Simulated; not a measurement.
# In2Li2, a composed functional: a self-consistent calculation at fixed positions

Program: an electronic-structure code (development build), plane waves with its own PAW datasets. The cell is disordered. It was generated, and needn't be a real material.

## Input

Lengths are in Å, energies in eV and positions fractional. Keys for the starting density, mixing and convergence are left out.

```yaml
crystal:
  lattice:
    - [4.579043, -0.627353, 0.42263]
    - [0.219737, 4.010032, 0.242437]
    - [0.641272, 0.098381, 4.309317]
  atoms:
    - { symbol: In, position: [0.611506, 0.922617, 0.946241] }
    - { symbol: In, position: [0.057997, 0.067512, 0.312284] }
    - { symbol: Li, position: [0.648489, 0.515832, 0.471095] }
    - { symbol: Li, position: [0.086918, 0.533766, 0.777448] }
kpoints:
  mp_grid: { grid: [4, 5, 4], shift: [0.0, 0.5, 0.5] }
magnetization:
  spin_polarized: false
scf:
  occupations: { method: fermi_dirac }
  lower_state_search: "off"
hamiltonian:
  pseudopotentials: { kind: paw }
  xc: { exchange: r2scan, correlation: pbe }
basis:
  ecutwfc: 500
```

## Result

- Free energy: -11633.6001 eV per cell, -2908.4000 eV per atom (its zero depends on the PAW datasets)
- Energy extrapolated to zero smearing: -11633.5758 eV per cell
- Valence electrons: 32
- k-points at the start of the run: 40
- Spin: not polarised

Electrons near each atom are the smooth valence density's integral over a sphere (radii in Å: In 1.40, Li 1.40). The spheres may overlap, only waves up to 11 Å⁻¹ are summed, and the values aren't ionic charges.

| Atom | Electrons |
|---|---|
| In 1 | 11.50 |
| In 2 | 11.51 |
| Li 3 | 2.79 |
| Li 4 | 2.70 |

Long-wave Fourier components of the smooth valence density, as its integral over the cell times exp(-iG·r), in electrons:

| h k l | d, Å | Re | Im |
|---|---|---|---|
| 1 0 0 | 4.492 | 2.30 | 3.55 |
| 0 0 1 | 4.213 | 3.62 | -3.94 |
| 0 1 0 | 3.987 | 12.5 | 1.21 |
| 1 0 1 | 3.525 | -11.2 | -3.09 |
| 1 -1 0 | 3.141 | 4.39 | 6.97 |
| 0 1 1 | 3.071 | 0.74 | -1.18 |
| 1 1 0 | 2.845 | -2.41 | -3.94 |
| 1 0 -1 | 2.759 | -3.62 | 9.77 |
| 0 1 -1 | 2.748 | 8.83 | 9.22 |
| 1 1 1 | 2.661 | -15.3 | -3.11 |
| 1 -1 1 | 2.622 | -8.61 | -1.73 |
| 1 -1 -1 | 2.426 | -3.49 | 14.4 |
| 2 0 0 | 2.246 | 5.28 | -11.9 |
| 2 0 1 | 2.216 | -0.57 | -5.02 |

This state isn't known to be the ground state.
